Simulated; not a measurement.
# BaTiO3, r2SCAN with spin-orbit coupling: a self-consistent calculation at fixed positions

Program: an electronic-structure code (development build), plane waves with its own PAW datasets. The cell is strained, with displaced atoms. It was generated, and needn't be a real material.

## Input

Lengths are in Å, energies in eV and positions fractional. Keys for the starting density, mixing and convergence are left out.

```yaml
crystal:
  lattice:
    - [3.90512, 0.027249, -0.024906]
    - [0.038357, 3.901072, 0.017842]
    - [-0.01372, 0.029058, 3.968481]
  atoms:
    - { symbol: Ba, position: [0.997217, 0.003542, 0.985348] }
    - { symbol: Ti, position: [0.463269, 0.483063, 0.487589] }
    - { symbol: O, position: [0.505172, 0.511849, 0.021195] }
    - { symbol: O, position: [0.011509, 0.521979, 0.498683] }
    - { symbol: O, position: [0.508487, 0.029215, 0.518351] }
kpoints:
  mp_grid: { grid: [5, 5, 5], shift: [0.5, 0.0, 0.0] }
magnetization:
  noncollinear: true
  spin_orbit: true
scf:
  occupations: { method: gaussian, width: 0.0679 }
hamiltonian:
  pseudopotentials: { kind: paw_fr }
  xc: r2scan
basis:
  ecutwfc: 500
```

## Result

- Free energy: -10169.2059 eV per cell, -2033.8412 eV per atom (its zero depends on the PAW datasets)
- Energy extrapolated to zero smearing: -10169.2059 eV per cell
- Valence electrons: 40
- k-points at the start of the run: 63
- Spin: spinor wavefunctions, with every site's spin moment under 0.01 μB

Electrons near each atom are the smooth valence density's integral over a sphere (radii in Å: Ba 1.40, Ti 1.40, O 0.95). The spheres may overlap, only waves up to 11 Å⁻¹ are summed, and the values aren't ionic charges.

| Atom | Electrons |
|---|---|
| Ba 1 | 7.49 |
| Ti 2 | 12.46 |
| O 3 | 5.79 |
| O 4 | 5.82 |
| O 5 | 5.82 |

Long-wave Fourier components of the smooth valence density, as its integral over the cell times exp(-iG·r), in electrons:

| h k l | d, Å | Re | Im |
|---|---|---|---|
| 0 0 1 | 3.968 | -8.53 | -0.35 |
| 1 0 0 | 3.905 | -8.33 | -1.82 |
| 0 1 0 | 3.901 | -8.52 | -0.89 |
| 0 1 1 | 2.799 | 5.56 | 3.12 |
| 1 0 -1 | 2.797 | 5.35 | 1.00 |
| 1 1 0 | 2.783 | 5.20 | 3.74 |
| 1 0 1 | 2.769 | 5.01 | 2.68 |
| 0 1 -1 | 2.765 | 5.26 | -0.72 |
| 1 -1 0 | 2.736 | 5.21 | 0.28 |
| 1 1 1 | 2.280 | 7.03 | -5.02 |
| 1 1 -1 | 2.277 | 7.02 | -2.76 |
| 1 -1 -1 | 2.269 | 6.74 | 1.38 |
| 1 -1 1 | 2.237 | 6.81 | -0.92 |
| 0 0 2 | 1.984 | 14.5 | -0.58 |

This state isn't known to be the ground state.
